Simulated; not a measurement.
# Mg2Sb2Eu, PBEsol: a self-consistent calculation at fixed positions

Program: an electronic-structure code (development build), plane waves with its own PAW datasets. The cell matches entry 7222675 of the Crystallography Open Database, at 1.044 times its volume per atom.

## Input

Lengths are in Å, energies in eV and positions fractional. Keys for the starting density, mixing and convergence are left out.

```yaml
crystal:
  lattice:
    - [4.763079, 0.0, 0.0]
    - [-2.38154, 4.124948, 0.0]
    - [0.0, 0.0, 7.836001]
  atoms:
    - { symbol: Mg, position: [0.3333, 0.6667, 0.6308] }
    - { symbol: Mg, position: [0.6667, 0.3333, 0.3692] }
    - { symbol: Sb, position: [0.6667, 0.3333, 0.7471] }
    - { symbol: Sb, position: [0.3333, 0.6667, 0.2529] }
    - { symbol: Eu, position: [0.0, 0.0, 0.0] }
kpoints:
  mp_grid: { grid: [5, 5, 3], shift: [0.0, 0.0, 0.0] }
magnetization:
  spin_polarized: false
scf:
  occupations: { method: fermi_dirac }
  lower_state_search: "off"
hamiltonian:
  pseudopotentials: { kind: paw }
  xc: pbesol
basis:
  ecutwfc: 420
```

## Result

- Free energy: -25301.4484 eV per cell, -5060.2897 eV per atom (its zero depends on the PAW datasets)
- Energy extrapolated to zero smearing: -25300.9645 eV per cell
- Valence electrons: 67
- k-points at the start of the run: 24
- Spin: not polarised

Electrons near each atom are the smooth valence density's integral over a sphere (radii in Å: Mg 1.40, Sb 1.40, Eu 1.40). The spheres may overlap, only waves up to 11 Å⁻¹ are summed, and the values aren't ionic charges.

| Atom | Electrons |
|---|---|
| Mg 1 | 8.83 |
| Mg 2 | 8.83 |
| Sb 3 | 13.22 |
| Sb 4 | 13.22 |
| Eu 5 | 14.67 |

Long-wave Fourier components of the smooth valence density, as its integral over the cell times exp(-iG·r), in electrons:

| h k l | d, Å | Re | Im |
|---|---|---|---|
| 0 0 1 | 7.836 | 2.13 | 0.00 |
| 1 -1 0 | 4.125 | -7.04 | 0.00 |
| 1 0 0 | 4.125 | -7.02 | 0.00 |
| 0 1 0 | 4.125 | -7.02 | 0.00 |
| 0 0 2 | 3.918 | -11.0 | 0.00 |
| 1 -1 1 | 3.650 | 24.8 | 0.00 |
| 1 -1 -1 | 3.650 | 8.36 | 0.00 |
| 0 1 1 | 3.650 | 24.8 | 0.00 |
| 0 1 -1 | 3.650 | 8.35 | 0.00 |
| 1 0 1 | 3.650 | 8.35 | 0.00 |
| 1 0 -1 | 3.650 | 24.8 | 0.00 |
| 1 -1 2 | 2.841 | 29.5 | 0.00 |
| 1 -1 -2 | 2.841 | 6.85 | 0.00 |
| 0 1 2 | 2.841 | 29.5 | 0.00 |

This state isn't known to be the ground state.
